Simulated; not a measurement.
# Li3Rh3F18, PBEsol: a self-consistent calculation at fixed positions

Program: an electronic-structure code (development build), plane waves with its own PAW datasets. The cell is a slab in vacuum. It was generated, and needn't be a real material.

## Input

Lengths are in Å, energies in eV and positions fractional. Keys for the starting density, mixing and convergence are left out.

```yaml
crystal:
  lattice:
    - [5.335606, 0.0, 0.0]
    - [2.70067, 4.483079, 0.0]
    - [0.0, 0.0, 29.4871112]
  atoms:
    - { symbol: Li, position: [0.253003, 0.26104, 0.37112831] }
    - { symbol: Li, position: [0.918386, 0.966098, 0.52054038] }
    - { symbol: Li, position: [0.620205, 0.549341, 0.66848019] }
    - { symbol: Rh, position: [0.007319, 0.938099, 0.28826154] }
    - { symbol: Rh, position: [0.571034, 0.606132, 0.44060625] }
    - { symbol: Rh, position: [0.254524, 0.233176, 0.58430104] }
    - { symbol: F, position: [0.923072, 0.568035, 0.40270351] }
    - { symbol: F, position: [0.50688, 0.277477, 0.54921617] }
    - { symbol: F, position: [0.213401, 0.889071, 0.70722275] }
    - { symbol: F, position: [0.297844, 0.92656, 0.39869596] }
    - { symbol: F, position: [0.898751, 0.588563, 0.5490919] }
    - { symbol: F, position: [0.540732, 0.233074, 0.70779899] }
    - { symbol: F, position: [0.572278, 0.331247, 0.3985139] }
    - { symbol: F, position: [0.211574, 0.000137, 0.55285883] }
    - { symbol: F, position: [0.834294, 0.619564, 0.71173846] }
    - { symbol: F, position: [0.679302, 0.991701, 0.31499015] }
    - { symbol: F, position: [0.322242, 0.60397, 0.47423627] }
    - { symbol: F, position: [0.853005, 0.336655, 0.6331357] }
    - { symbol: F, position: [0.203962, 0.628532, 0.32673497] }
    - { symbol: F, position: [0.899789, 0.270395, 0.46960182] }
    - { symbol: F, position: [0.559258, 0.93661, 0.62340058] }
    - { symbol: F, position: [0.020473, 0.18919, 0.31665317] }
    - { symbol: F, position: [0.614227, 0.92716, 0.46973718] }
    - { symbol: F, position: [0.264527, 0.589271, 0.63046822] }
kpoints:
  mp_grid: { grid: [4, 4, 1], shift: [0.5, 0.0, 0.0] }
magnetization:
  spin_polarized: false
scf:
  occupations: { method: fermi_dirac }
  lower_state_search: "off"
hamiltonian:
  pseudopotentials: { kind: paw }
  xc: pbesol
efield:
  axis: 3
  dipole_correction: true
  amplitude: 0.033
basis:
  ecutwfc: 420
```

## Result

- Free energy: -34008.3322 eV per cell, -1417.0138 eV per atom (its zero depends on the PAW datasets)
- Energy extrapolated to zero smearing: -34007.7783 eV per cell
- Valence electrons: 186
- k-points at the start of the run: 8
- Spin: not polarised

Electrons near each atom are the smooth valence density's integral over a sphere (radii in Å: Li 1.40, Rh 1.40, F 0.96). The spheres may overlap, only waves up to 11 Å⁻¹ are summed, and the values aren't ionic charges.

| Atom | Electrons |
|---|---|
| Li 1 | 3.36 |
| Li 2 | 2.86 |
| Li 3 | 4.60 |
| Rh 4 | 17.79 |
| Rh 5 | 17.26 |
| Rh 6 | 17.14 |
| F 7 | 6.63 |
| F 8 | 6.69 |
| F 9 | 6.30 |
| F 10 | 6.65 |
| F 11 | 6.58 |
| F 12 | 6.31 |
| F 13 | 6.66 |
| F 14 | 6.89 |
| F 15 | 6.35 |
| F 16 | 6.70 |
| F 17 | 6.82 |
| F 18 | 6.57 |
| F 19 | 6.70 |
| F 20 | 6.64 |
| F 21 | 6.55 |
| F 22 | 6.97 |
| F 23 | 6.60 |
| F 24 | 6.49 |

Long-wave Fourier components of the smooth valence density, as the integral over the cell of the density times exp(-iG·r), in electrons:

| h k l | d, Å | Re | Im |
|---|---|---|---|
| 0 0 1 | 29.487 | -127 | -6.25 |
| 0 0 2 | 14.744 | 16.9 | 4.09 |
| 0 0 3 | 9.829 | 32.8 | 2.97 |
| 0 0 4 | 7.372 | -8.14 | -3.97 |
| 0 0 5 | 5.897 | -13.1 | -5.59 |
| 0 0 6 | 4.915 | -13.7 | 17.6 |
| 1 1 0 | 4.600 | 6.17 | -8.56 |
| 1 0 0 | 4.570 | -1.36 | -6.91 |
| 1 1 1 | 4.545 | 7.77 | -8.91 |
| 1 1 -1 | 4.545 | -2.40 | 33.4 |
| 1 0 1 | 4.516 | 14.5 | -10.2 |
| 1 0 -1 | 4.516 | 7.15 | 21.7 |
| 0 1 0 | 4.483 | 2.04 | -1.95 |
| 0 1 1 | 4.432 | 17.3 | -7.90 |

This state isn't known to be the ground state.
